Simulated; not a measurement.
# AsICa2La2Au2Ge2, a composed functional: a self-consistent calculation at fixed positions

Program: an electronic-structure code (development build), plane waves with its own PAW datasets. The cell is a stack of two films. It was generated, and needn't be a real material.

## Input

Lengths are in Å, energies in eV and positions fractional. Keys for the starting density, mixing and convergence are left out.

```yaml
crystal:
  lattice:
    - [10.393264, 0.056031, -0.072598]
    - [-0.023932, -4.472692, 0.139218]
    - [-0.042928, -0.192752, 6.214962]
  atoms:
    - { symbol: As, position: [0.233363, 0.502809, 0.209744] }
    - { symbol: I, position: [0.739591, 0.487426, 0.231509] }
    - { symbol: Ca, position: [0.456913, 0.48512, 0.15884] }
    - { symbol: Ca, position: [0.003708, 0.47384, 0.256235] }
    - { symbol: La, position: [0.399436, 0.972082, 0.5518] }
    - { symbol: La, position: [0.899458, 0.976748, 0.559995] }
    - { symbol: Au, position: [0.640757, 0.478487, 0.70375] }
    - { symbol: Au, position: [0.144463, 0.976002, 0.888447] }
    - { symbol: Ge, position: [0.180879, 0.499299, 0.702989] }
    - { symbol: Ge, position: [0.661215, 0.959403, 0.884206] }
kpoints:
  mp_grid: { grid: [2, 4, 3], shift: [0.5, 0.0, 0.5] }
magnetization:
  spin_polarized: false
scf:
  occupations: { method: fermi_dirac }
  lower_state_search: "off"
hamiltonian:
  pseudopotentials: { kind: paw }
  xc: { exchange: rpbe, correlation: pbe }
basis:
  ecutwfc: 420
```

## Result

- Free energy: -63474.7859 eV per cell, -6347.4786 eV per atom (its zero depends on the PAW datasets)
- Energy extrapolated to zero smearing: -63474.6722 eV per cell
- Valence electrons: 140
- k-points at the start of the run: 12
- Spin: not polarised

Electrons near each atom are the smooth valence density's integral over a sphere (radii in Å: As 1.40, I 1.40, Ca 1.40, La 1.40, Au 1.40, Ge 1.40). The spheres may overlap, only waves up to 11 Å⁻¹ are summed, and the values aren't ionic charges.

| Atom | Electrons |
|---|---|
| As 1 | 14.26 |
| I 2 | 15.19 |
| Ca 3 | 8.70 |
| Ca 4 | 8.78 |
| La 5 | 8.14 |
| La 6 | 8.23 |
| Au 7 | 17.90 |
| Au 8 | 17.85 |
| Ge 9 | 12.82 |
| Ge 10 | 12.91 |

Long-wave Fourier components of the smooth valence density, as its integral over the cell times exp(-iG·r), in electrons:

| h k l | d, Å | Re | Im |
|---|---|---|---|
| 1 0 0 | 10.392 | -0.97 | -2.07 |
| 0 0 1 | 6.205 | 7.54 | 10.1 |
| 1 0 -1 | 5.360 | 1.06 | -0.55 |
| 1 0 1 | 5.297 | -0.91 | -9.45 |
| 2 0 0 | 5.196 | -27.8 | -38.1 |
| 0 1 0 | 4.466 | -27.5 | 2.51 |
| 1 -1 0 | 4.118 | 5.00 | -1.95 |
| 1 1 0 | 4.088 | 8.78 | -0.99 |
| 2 0 -1 | 4.010 | -40.1 | -18.9 |
| 2 0 1 | 3.958 | 23.9 | -22.9 |
| 0 1 1 | 3.736 | 3.61 | 33.2 |
| 1 -1 -1 | 3.535 | 1.60 | -6.27 |
| 0 1 -1 | 3.523 | 12.1 | -27.6 |
| 1 1 1 | 3.498 | 4.52 | 8.12 |

This state isn't known to be the ground state.
